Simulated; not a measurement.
# Zn2Pd2, r2SCAN: a self-consistent calculation at fixed positions

Program: an electronic-structure code (development build), plane waves with its own PAW datasets. The cell matches entry 1538775 of the Crystallography Open Database, at 0.996 times its volume per atom.

## Input

Lengths are in Å, energies in eV and positions fractional. Keys for the starting density, mixing and convergence are left out.

```yaml
crystal:
  lattice:
    - [4.094394, 0.0, 0.0]
    - [0.0, 4.094394, 0.0]
    - [0.0, 0.0, 3.341425]
  atoms:
    - { symbol: Zn, position: [0.0, 0.5, 0.5] }
    - { symbol: Zn, position: [0.5, 0.0, 0.5] }
    - { symbol: Pd, position: [0.0, 0.0, 0.0] }
    - { symbol: Pd, position: [0.5, 0.5, 0.0] }
kpoints:
  mp_grid: { grid: [5, 5, 5], shift: [0.5, 0.5, 0.0] }
magnetization:
  spin_polarized: false
scf:
  occupations: { method: fermi_dirac }
  lower_state_search: "off"
hamiltonian:
  pseudopotentials: { kind: paw }
  xc: r2scan
basis:
  ecutwfc: 500
```

## Result

- Free energy: -20625.2542 eV per cell, -5156.3136 eV per atom (its zero depends on the PAW datasets)
- Energy extrapolated to zero smearing: -20625.2441 eV per cell
- Valence electrons: 60
- k-points at the start of the run: 18
- Spin: not polarised

Electrons near each atom are the smooth valence density's integral over a sphere (radii in Å: Zn 1.40, Pd 1.40). The spheres may overlap, only waves up to 11 Å⁻¹ are summed, and the values aren't ionic charges.

| Atom | Electrons |
|---|---|
| Zn 1 | 11.43 |
| Zn 2 | 11.43 |
| Pd 3 | 17.46 |
| Pd 4 | 17.46 |

Long-wave Fourier components of the smooth valence density, as its integral over the cell times exp(-iG·r), in electrons:

| h k l | d, Å | Re | Im |
|---|---|---|---|
| 0 0 1 | 3.341 | 7.41 | 0.00 |
| 1 1 0 | 2.895 | 6.13 | 0.00 |
| 1 -1 0 | 2.895 | 6.13 | 0.00 |
| 1 1 1 | 2.188 | 30.5 | 0.00 |
| 1 1 -1 | 2.188 | 30.5 | 0.00 |
| 1 -1 1 | 2.188 | 30.5 | 0.00 |
| 1 -1 -1 | 2.188 | 30.5 | 0.00 |
| 0 2 0 | 2.047 | 28.4 | 0.00 |
| 2 0 0 | 2.047 | 28.4 | 0.00 |
| 0 2 1 | 1.746 | 0.41 | 0.00 |
| 0 2 -1 | 1.746 | 0.41 | 0.00 |
| 2 0 1 | 1.746 | 0.41 | 0.00 |
| 2 0 -1 | 1.746 | 0.41 | 0.00 |
| 0 0 2 | 1.671 | 21.6 | 0.00 |

This state isn't known to be the ground state.
